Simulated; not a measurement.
# Os8, PBEsol: a self-consistent calculation at fixed positions

Program: an electronic-structure code (development build), plane waves with its own PAW datasets. The cell is strained, with displaced atoms. It was generated, and needn't be a real material.

## Input

Lengths are in Å, energies in eV and positions fractional. Keys for the starting density, mixing and convergence are left out.

```yaml
crystal:
  lattice:
    - [2.809237, 4.799865, -0.003356]
    - [-2.850162, 4.823493, -0.015957]
    - [0.009954, -0.008809, 4.465664]
  atoms:
    - { symbol: Os, position: [0.234931, 0.134219, 0.198796], spin: 2, spin_axis: [0.62452, -0.34595, 0.70021] }
    - { symbol: Os, position: [0.187887, 0.649919, 0.237396], spin: 2, spin_axis: [-0.0128, 0.28827, -0.95746] }
    - { symbol: Os, position: [0.729721, 0.13474, 0.254354], spin: 2, spin_axis: [-0.63774, 0.12394, 0.76021] }
    - { symbol: Os, position: [0.684504, 0.659558, 0.213835], spin: 2, spin_axis: [0.21668, 0.97578, -0.02997] }
    - { symbol: Os, position: [0.335818, 0.30926, 0.689045], spin: 2, spin_axis: [-0.77994, 0.45007, -0.43488] }
    - { symbol: Os, position: [0.33214, 0.852341, 0.730233], spin: 2, spin_axis: [0.1707, -0.0106, 0.98527] }
    - { symbol: Os, position: [0.87405, 0.273802, 0.696259], spin: 2, spin_axis: [-0.41032, -0.82696, -0.38441] }
    - { symbol: Os, position: [0.843726, 0.846974, 0.873683], spin: 2, spin_axis: [-0.98348, -0.16784, -0.06784] }
kpoints:
  mp_grid: { grid: [4, 4, 4], shift: [0.5, 0.5, 0.0] }
magnetization:
  noncollinear: true
  spin_orbit: false
scf:
  occupations: { method: fermi_dirac }
hamiltonian:
  pseudopotentials: { kind: paw }
  xc: pbesol
basis:
  ecutwfc: 420
```

## Result

- Free energy: -90001.8076 eV per cell, -11250.2259 eV per atom (its zero depends on the PAW datasets)
- Energy extrapolated to zero smearing: -90001.7096 eV per cell
- Valence electrons: 128
- k-points at the start of the run: 64
- Spin: spinor wavefunctions, with every site's spin moment under 0.01 μB

Electrons near each atom are the smooth valence density's integral over a sphere (radii in Å: Os 1.40). The spheres may overlap, only waves up to 11 Å⁻¹ are summed, and the values aren't ionic charges.

| Atom | Electrons |
|---|---|
| Os 1 | 15.14 |
| Os 2 | 15.12 |
| Os 3 | 15.42 |
| Os 4 | 15.14 |
| Os 5 | 15.03 |
| Os 6 | 15.09 |
| Os 7 | 15.11 |
| Os 8 | 15.67 |

Long-wave Fourier components of the smooth valence density, as its integral over the cell times exp(-iG·r), in electrons:

| h k l | d, Å | Re | Im |
|---|---|---|---|
| 0 1 0 | 4.896 | 10.9 | -1.86 |
| 1 0 0 | 4.860 | 2.52 | -2.56 |
| 1 1 0 | 4.811 | -0.42 | 0.54 |
| 0 0 1 | 4.466 | 5.66 | -4.21 |
| 0 1 -1 | 3.309 | -0.59 | 8.49 |
| 1 0 1 | 3.291 | 7.91 | 7.04 |
| 0 1 1 | 3.290 | 11.2 | 15.2 |
| 1 0 -1 | 3.285 | -0.34 | 4.24 |
| 1 1 -1 | 3.280 | -9.46 | 2.18 |
| 1 1 1 | 3.267 | -2.17 | 5.01 |
| 1 -1 0 | 2.830 | 1.56 | 3.12 |
| 1 2 0 | 2.801 | 0.72 | -2.21 |
| 2 1 0 | 2.781 | 3.03 | 9.46 |
| 0 2 0 | 2.448 | -23.1 | -6.95 |

This state isn't known to be the ground state.
